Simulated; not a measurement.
# Mn2Ti2O6, PBE: a self-consistent calculation at fixed positions

Program: an electronic-structure code (development build), plane waves with its own PAW datasets. The cell is strained, with displaced atoms. It was generated, and needn't be a real material.

## Input

Lengths are in Å, energies in eV and positions fractional. Keys for the starting density, mixing and convergence are left out.

```yaml
crystal:
  lattice:
    - [2.554386, 4.529915, -0.1046]
    - [-2.385688, 4.432517, 0.010382]
    - [-0.162757, -3.037873, 4.9061]
  atoms:
    - { symbol: Mn, position: [0.332817, 0.376928, 0.073113] }
    - { symbol: Mn, position: [0.625994, 0.642847, 0.905988] }
    - { symbol: Ti, position: [0.152859, 0.154546, 0.452376] }
    - { symbol: Ti, position: [0.849013, 0.848041, 0.542955] }
    - { symbol: O, position: [0.577043, 0.966311, 0.754124] }
    - { symbol: O, position: [0.228572, 0.576287, 0.75123] }
    - { symbol: O, position: [0.958978, 0.210994, 0.762734] }
    - { symbol: O, position: [0.403098, 0.0973, 0.266047] }
    - { symbol: O, position: [0.802767, 0.420061, 0.264414] }
    - { symbol: O, position: [0.029965, 0.796613, 0.275312] }
kpoints:
  mp_grid: { grid: [4, 5, 4], shift: [0.5, 0.5, 0.5] }
magnetization:
  spin_polarized: false
scf:
  occupations: { method: fermi_dirac }
  lower_state_search: "off"
hamiltonian:
  pseudopotentials: { kind: paw }
  xc: pbe
basis:
  ecutwfc: 420
```

## Result

- Free energy: -16205.6724 eV per cell, -1620.5672 eV per atom (its zero depends on the PAW datasets)
- Energy extrapolated to zero smearing: -16205.4499 eV per cell
- Valence electrons: 90
- k-points at the start of the run: 40
- Spin: not polarised

Electrons near each atom are the smooth valence density's integral over a sphere (radii in Å: Mn 1.40, Ti 1.40, O 0.95). The spheres may overlap, only waves up to 11 Å⁻¹ are summed, and the values aren't ionic charges.

| Atom | Electrons |
|---|---|
| Mn 1 | 14.48 |
| Mn 2 | 14.48 |
| Ti 3 | 12.19 |
| Ti 4 | 11.88 |
| O 5 | 5.68 |
| O 6 | 5.74 |
| O 7 | 5.68 |
| O 8 | 5.71 |
| O 9 | 5.76 |
| O 10 | 5.71 |

Long-wave Fourier components of the smooth valence density, as its integral over the cell times exp(-iG·r), in electrons:

| h k l | d, Å | Re | Im |
|---|---|---|---|
| 0 0 1 | 4.870 | 2.46 | 1.27 |
| 1 1 -1 | 4.305 | -2.87 | -2.09 |
| 1 0 0 | 4.150 | -0.56 | -2.39 |
| 0 1 0 | 4.117 | -3.07 | -1.16 |
| 1 0 -1 | 3.849 | -10.9 | 1.44 |
| 1 1 0 | 3.785 | -12.5 | 1.00 |
| 0 1 -1 | 3.630 | -10.8 | -0.37 |
| 1 1 -2 | 2.858 | -27.6 | 0.72 |
| 0 1 1 | 2.812 | -28.8 | -0.20 |
| 1 0 1 | 2.743 | -26.4 | -4.63 |
| 2 1 -1 | 2.598 | 19.4 | 1.12 |
| 1 2 -1 | 2.512 | 18.4 | -1.49 |
| 1 0 -2 | 2.490 | 5.39 | -1.02 |
| 1 -1 0 | 2.467 | 21.0 | 2.91 |

This state isn't known to be the ground state.
